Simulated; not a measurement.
# O7Mg2P2C, r2SCAN: a self-consistent calculation at fixed positions

Program: an electronic-structure code (development build), plane waves with its own PAW datasets. The cell is a crystal's, with a point defect. It was generated, and needn't be a real material.

## Input

Lengths are in Å, energies in eV and positions fractional. Keys for the starting density, mixing and convergence are left out.

```yaml
crystal:
  lattice:
    - [3.264264, 4.122612, 0.003517]
    - [3.259258, -4.118689, 0.003791]
    - [1.097921, 0.000808, -4.288877]
  atoms:
    - { symbol: O, position: [0.986725, 0.00822, 0.006791] }
    - { symbol: O, position: [0.387032, 0.072648, 0.291225] }
    - { symbol: O, position: [0.920994, 0.606846, 0.717942] }
    - { symbol: O, position: [0.612879, 0.918685, 0.713517] }
    - { symbol: O, position: [0.075301, 0.391721, 0.279119] }
    - { symbol: Mg, position: [0.300804, 0.693005, 0.488558] }
    - { symbol: Mg, position: [0.697769, 0.302821, 0.487493] }
    - { symbol: P, position: [0.214683, 0.210455, 0.10795] }
    - { symbol: P, position: [0.777051, 0.776229, 0.909379] }
    - { symbol: O, position: [0.409901, 0.410842, 0.779824] }
    - { symbol: O, position: [0.602644, 0.590784, 0.210402] }
    - { symbol: C, position: [0.116663, 0.707313, 0.029879] }
kpoints:
  mp_grid: { grid: [4, 4, 4], shift: [0.5, 0.5, 0.0] }
magnetization:
  spin_polarized: false
scf:
  occupations: { method: fermi_dirac }
  lower_state_search: "off"
hamiltonian:
  pseudopotentials: { kind: paw }
  xc: r2scan
total_charge: 1
basis:
  ecutwfc: 500
```

## Result

- Free energy: -9612.4534 eV per cell, -801.0378 eV per atom (its zero depends on the PAW datasets)
- Energy extrapolated to zero smearing: -9612.3953 eV per cell
- Valence electrons: 75
- k-points at the start of the run: 32
- Spin: not polarised

Electrons near each atom are the smooth valence density's integral over a sphere (radii in Å: O 0.95, Mg 1.40, P 1.39, C 1.06). The spheres may overlap, only waves up to 11 Å⁻¹ are summed, and the values aren't ionic charges.

| Atom | Electrons |
|---|---|
| O 1 | 6.07 |
| O 2 | 5.93 |
| O 3 | 5.87 |
| O 4 | 5.92 |
| O 5 | 5.96 |
| Mg 6 | 9.68 |
| Mg 7 | 9.60 |
| P 8 | 8.77 |
| P 9 | 9.40 |
| O 10 | 5.82 |
| O 11 | 5.96 |
| C 12 | 3.38 |

Long-wave Fourier components of the smooth valence density, as its integral over the cell times exp(-iG·r), in electrons:

| h k l | d, Å | Re | Im |
|---|---|---|---|
| 1 0 0 | 5.019 | -4.43 | -1.19 |
| 0 1 0 | 5.013 | -7.94 | 3.06 |
| 0 0 1 | 4.290 | -6.06 | -2.05 |
| 1 -1 0 | 4.121 | -2.27 | -1.05 |
| 1 0 1 | 3.632 | 2.71 | -1.56 |
| 0 1 1 | 3.629 | 0.30 | 2.62 |
| 1 1 0 | 3.161 | 2.51 | 1.63 |
| 1 0 -1 | 2.985 | 15.9 | -0.02 |
| 0 1 -1 | 2.984 | 12.9 | 2.09 |
| 1 -1 1 | 2.972 | 18.5 | 0.54 |
| 1 -1 -1 | 2.972 | 20.1 | -1.76 |
| 1 1 1 | 2.911 | -18.1 | 0.30 |
| 2 -1 0 | 2.521 | 5.22 | 1.72 |
| 1 -2 0 | 2.518 | 6.67 | 2.28 |

This state isn't known to be the ground state.
